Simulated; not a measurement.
# Nb2Br8, r2SCAN with spin-orbit coupling: a self-consistent calculation at fixed positions

Program: an electronic-structure code (development build), plane waves with its own PAW datasets. The cell is strained, with displaced atoms. It was generated, and needn't be a real material. It carries a charge of -1 e.

## Input

Lengths are in Å, energies in eV and positions fractional. Keys for the starting density, mixing and convergence are left out.

```yaml
crystal:
  lattice:
    - [-0.040033, 7.359477, -0.011639]
    - [4.265242, -3.710313, 4.782901]
    - [4.534326, 3.66231, -4.727563]
  atoms:
    - { symbol: Nb, position: [0.194994, 0.975519, 0.006426] }
    - { symbol: Nb, position: [0.801396, 0.986321, 0.983968] }
    - { symbol: Br, position: [0.204185, 0.250852, 0.823044] }
    - { symbol: Br, position: [0.793369, 0.719567, 0.14236] }
    - { symbol: Br, position: [0.297904, 0.743118, 0.670651] }
    - { symbol: Br, position: [0.232715, 0.241328, 0.296465] }
    - { symbol: Br, position: [0.701852, 0.270104, 0.319113] }
    - { symbol: Br, position: [0.749698, 0.747868, 0.719772] }
    - { symbol: Br, position: [0.705349, 0.219419, 0.840259] }
    - { symbol: Br, position: [0.287165, 0.782404, 0.181828] }
kpoints:
  mp_grid: { grid: [3, 3, 3], shift: [0.5, 0.0, 0.0] }
magnetization:
  noncollinear: true
  spin_orbit: true
scf:
  occupations: { method: fermi_dirac }
hamiltonian:
  pseudopotentials: { kind: paw_fr }
  xc: r2scan
total_charge: -1
basis:
  ecutwfc: 500
```

## Result

- Free energy: -31436.7181 eV per cell, -3143.6718 eV per atom (its zero depends on the PAW datasets)
- Energy extrapolated to zero smearing: -31436.6420 eV per cell
- Valence electrons: 83
- k-points at the start of the run: 14
- Spin: spinor wavefunctions, with every site's spin moment under 0.01 μB

Electrons near each atom are the smooth valence density's integral over a sphere (radii in Å: Nb 1.40, Br 1.40). The spheres may overlap, only waves up to 11 Å⁻¹ are summed, and the values aren't ionic charges.

| Atom | Electrons |
|---|---|
| Nb 1 | 11.22 |
| Nb 2 | 11.36 |
| Br 3 | 6.17 |
| Br 4 | 6.25 |
| Br 5 | 6.12 |
| Br 6 | 6.15 |
| Br 7 | 6.09 |
| Br 8 | 6.28 |
| Br 9 | 6.12 |
| Br 10 | 6.13 |

Long-wave Fourier components of the smooth valence density, as the integral over the cell of the density times exp(-iG·r), in electrons:

| h k l | d, Å | Re | Im |
|---|---|---|---|
| 0 0 1 | 6.541 | 25.5 | 0.85 |
| 0 1 0 | 6.372 | 22.0 | 2.36 |
| 1 -1 1 | 5.827 | 0.81 | 0.00 |
| 1 0 0 | 5.809 | 4.49 | 0.05 |
| 1 -1 0 | 5.675 | 5.77 | -2.05 |
| 1 0 1 | 5.614 | 5.22 | 2.21 |
| 0 1 -1 | 4.750 | 21.4 | 1.50 |
| 0 1 1 | 4.398 | 16.8 | 3.88 |
| 2 -1 1 | 3.680 | -13.2 | 0.27 |
| 1 0 -1 | 3.669 | 8.90 | 1.84 |
| 1 -1 2 | 3.661 | 1.35 | -0.04 |
| 1 -2 1 | 3.617 | 1.53 | -1.69 |
| 1 1 0 | 3.593 | 5.17 | -0.79 |
| 1 -1 -1 | 3.549 | 11.5 | -2.38 |

A later search on this cell and these settings reached a state 7.4 meV per atom lower, so the state above isn't the ground state.
